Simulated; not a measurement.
# MnS, LDA: a self-consistent calculation at fixed positions

Program: an electronic-structure code (development build), plane waves with its own PAW datasets. The cell is a known structure type with other elements put in, at an estimated volume. It was generated, and needn't be a real material.

## Input

Lengths are in Å, energies in eV and positions fractional. Keys for the starting density, mixing and convergence are left out.

```yaml
crystal:
  lattice:
    - [0.0, 2.65368529, 2.65368529]
    - [2.65368529, 0.0, 2.65368529]
    - [2.65368529, 2.65368529, 0.0]
  atoms:
    - { symbol: Mn, position: [0.0, 0.0, 0.0], spin: 5.0 }
    - { symbol: S, position: [0.5, 0.5, 0.5] }
kpoints:
  mp_grid: { grid: [6, 6, 6], shift: [0.0, 0.0, 0.0] }
magnetization:
  spin_polarized: true
scf:
  occupations: { method: fermi_dirac, width: 0.0759 }
hamiltonian:
  pseudopotentials: { kind: paw }
  xc: lda
basis:
  ecutwfc: 420
```

## Result

- Free energy: -4710.9829 eV per cell, -2355.4915 eV per atom (its zero depends on the PAW datasets)
- Energy extrapolated to zero smearing: -4710.9745 eV per cell
- Valence electrons: 21
- k-points at the start of the run: 16
- Spin: collinear
- Total spin moment of the cell: about 4.7 μB

Electrons near each atom are the smooth valence density's integral over a sphere (radii in Å: Mn 1.40, S 1.32). The spheres may overlap, only waves up to 11 Å⁻¹ are summed, and the values aren't ionic charges. The spin moments are the program's own, from other spheres that don't overlap.

| Atom | Electrons | Spin moment, μB |
|---|---|---|
| Mn 1 | 13.89 | 4.17 |
| S 2 | 5.30 | 0.14 |

Long-wave Fourier components of the smooth valence density, as its integral over the cell times exp(-iG·r), in electrons:

| h k l | d, Å | Re | Im |
|---|---|---|---|
| 0 0 1 | 3.064 | 7.71 | 0.00 |
| 0 1 0 | 3.064 | 7.71 | 0.00 |
| 1 0 0 | 3.064 | 7.71 | 0.00 |
| 1 1 1 | 3.064 | 7.71 | 0.00 |
| 0 1 1 | 2.654 | 11.6 | 0.00 |
| 1 0 1 | 2.654 | 11.6 | 0.00 |
| 1 1 0 | 2.654 | 11.6 | 0.00 |
| 0 1 -1 | 1.876 | 7.64 | 0.00 |
| 1 0 -1 | 1.876 | 7.64 | 0.00 |
| 1 1 2 | 1.876 | 7.64 | 0.00 |
| 1 -1 0 | 1.876 | 7.64 | 0.00 |
| 1 2 1 | 1.876 | 7.64 | 0.00 |
| 2 1 1 | 1.876 | 7.64 | 0.00 |
| 0 1 2 | 1.600 | 5.73 | 0.00 |

This state isn't known to be the ground state.
